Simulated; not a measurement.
# OsGa2Se4, a composed functional: a self-consistent calculation at fixed positions

Program: an electronic-structure code (development build), plane waves with its own PAW datasets. The cell is a known structure type with other elements put in, then strained and with its atoms displaced. It was generated, and needn't be a real material.

## Input

Lengths are in Å, energies in eV and positions fractional. Keys for the starting density, mixing and convergence are left out.

```yaml
crystal:
  lattice:
    - [-0.126549, 5.419733, 0.009584]
    - [5.491807, -0.126549, -0.008687]
    - [2.691048, 2.637303, -5.322279]
  atoms:
    - { symbol: Os, position: [0.978152, 0.00167, 0.003857] }
    - { symbol: Ga, position: [0.732707, 0.210581, 0.539567] }
    - { symbol: Ga, position: [0.493843, 0.47823, 0.008681] }
    - { symbol: Se, position: [0.449563, 0.394143, 0.72536] }
    - { symbol: Se, position: [0.581449, 0.127311, 0.313714] }
    - { symbol: Se, position: [0.851262, 0.869651, 0.738843] }
    - { symbol: Se, position: [0.065132, 0.590031, 0.302458] }
kpoints:
  mp_grid: { grid: [4, 4, 4], shift: [0.0, 0.5, 0.0] }
magnetization:
  spin_polarized: false
scf:
  occupations: { method: fermi_dirac }
  lower_state_search: "off"
hamiltonian:
  pseudopotentials: { kind: paw }
  xc: { exchange: r2scan, correlation: pbe }
basis:
  ecutwfc: 500
```

## Result

- Free energy: -40882.8783 eV per cell, -5840.4112 eV per atom (its zero depends on the PAW datasets)
- Energy extrapolated to zero smearing: -40882.7817 eV per cell
- Valence electrons: 106
- k-points at the start of the run: 32
- Spin: not polarised

Electrons near each atom are the smooth valence density's integral over a sphere (radii in Å: Os 1.40, Ga 1.40, Se 1.40). The spheres may overlap, only waves up to 11 Å⁻¹ are summed, and the values aren't ionic charges.

| Atom | Electrons |
|---|---|
| Os 1 | 14.60 |
| Ga 2 | 13.34 |
| Ga 3 | 12.38 |
| Se 4 | 15.49 |
| Se 5 | 15.35 |
| Se 6 | 15.51 |
| Se 7 | 15.22 |

Long-wave Fourier components of the smooth valence density, as its integral over the cell times exp(-iG·r), in electrons:

| h k l | d, Å | Re | Im |
|---|---|---|---|
| 0 0 1 | 5.323 | 0.36 | 3.43 |
| 0 1 1 | 4.883 | -0.88 | 12.5 |
| 0 1 0 | 4.871 | 1.08 | -13.1 |
| 1 0 0 | 4.833 | -3.84 | 20.1 |
| 1 0 1 | 4.820 | -3.57 | -15.7 |
| 1 -1 0 | 3.947 | 10.9 | -6.33 |
| 1 1 1 | 3.768 | 11.7 | 4.91 |
| 1 -1 -1 | 3.178 | 35.6 | -37.7 |
| 1 -1 1 | 3.163 | 30.6 | 40.7 |
| 1 1 0 | 3.076 | 21.9 | 46.0 |
| 1 1 2 | 3.075 | 21.6 | -41.7 |
| 0 1 2 | 2.984 | 1.71 | -8.62 |
| 0 1 -1 | 2.976 | -0.33 | 7.21 |
| 1 0 -1 | 2.973 | 9.18 | -4.01 |

This state isn't known to be the ground state.
